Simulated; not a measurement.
# GdCuGa3CaB6, r2SCAN: a self-consistent calculation at fixed positions

Program: an electronic-structure code (development build), plane waves with its own PAW datasets. The cell is a stack of two films. It was generated, and needn't be a real material.

## Input

Lengths are in Å, energies in eV and positions fractional. Keys for the starting density, mixing and convergence are left out.

```yaml
crystal:
  lattice:
    - [4.278338, -0.006932, 0.008446]
    - [-0.006932, 4.252693, -0.015108]
    - [0.020925, -0.037433, 10.67354]
  atoms:
    - { symbol: Gd, position: [0.157782, 0.122863, 0.463077] }
    - { symbol: Cu, position: [0.152509, 0.098869, 0.057037] }
    - { symbol: Ga, position: [0.651914, 0.105572, 0.188423] }
    - { symbol: Ga, position: [0.178126, 0.629016, 0.219642] }
    - { symbol: Ga, position: [0.662165, 0.612422, 0.329564] }
    - { symbol: Ca, position: [0.521205, 0.25431, 0.691553] }
    - { symbol: B, position: [0.723537, 0.743915, 0.893059] }
    - { symbol: B, position: [0.330247, 0.722633, 0.900195] }
    - { symbol: B, position: [0.003043, 0.440948, 0.890478] }
    - { symbol: B, position: [0.037815, 0.013525, 0.892979] }
    - { symbol: B, position: [0.998444, 0.742527, 0.764233] }
    - { symbol: B, position: [0.037497, 0.753937, 0.598487] }
kpoints:
  mp_grid: { grid: [4, 4, 2], shift: [0.5, 0.5, 0.5] }
magnetization:
  spin_polarized: false
scf:
  occupations: { method: fermi_dirac, width: 0.1089 }
  lower_state_search: standard
hamiltonian:
  pseudopotentials: { kind: paw }
  xc: r2scan
basis:
  ecutwfc: 500
```

## Result

- Free energy: -30097.4899 eV per cell, -2508.1242 eV per atom (its zero depends on the PAW datasets)
- Energy extrapolated to zero smearing: -30097.3523 eV per cell
- Valence electrons: 104
- k-points at the start of the run: 16
- Spin: not polarised

Electrons near each atom are the smooth valence density's integral over a sphere (radii in Å: Gd 1.40, Cu 1.40, Ga 1.40, Ca 1.40, B 1.15). The spheres may overlap, only waves up to 11 Å⁻¹ are summed, and the values aren't ionic charges.

| Atom | Electrons |
|---|---|
| Gd 1 | 15.98 |
| Cu 2 | 18.77 |
| Ga 3 | 11.99 |
| Ga 4 | 12.04 |
| Ga 5 | 12.19 |
| Ca 6 | 8.36 |
| B 7 | 3.21 |
| B 8 | 3.04 |
| B 9 | 3.02 |
| B 10 | 3.43 |
| B 11 | 3.06 |
| B 12 | 2.72 |

Long-wave Fourier components of the smooth valence density, as its integral over the cell times exp(-iG·r), in electrons:

| h k l | d, Å | Re | Im |
|---|---|---|---|
| 0 0 1 | 10.673 | 5.36 | -25.1 |
| 0 0 2 | 5.337 | -3.61 | -5.31 |
| 1 0 0 | 4.278 | 9.52 | -16.2 |
| 0 1 0 | 4.253 | 15.3 | -10.4 |
| 1 0 1 | 3.977 | 4.77 | -5.42 |
| 1 0 -1 | 3.966 | 7.03 | -4.31 |
| 0 1 -1 | 3.960 | 5.20 | -0.40 |
| 0 1 1 | 3.941 | 12.2 | -1.84 |
| 0 0 3 | 3.558 | -3.52 | -4.85 |
| 1 0 2 | 3.344 | 10.6 | -21.0 |
| 0 1 -2 | 3.337 | 35.6 | -1.42 |
| 1 0 -2 | 3.332 | 27.0 | -20.7 |
| 0 1 2 | 3.314 | 7.39 | -28.7 |
| 1 -1 0 | 3.021 | 14.9 | -11.5 |

This state isn't known to be the ground state.
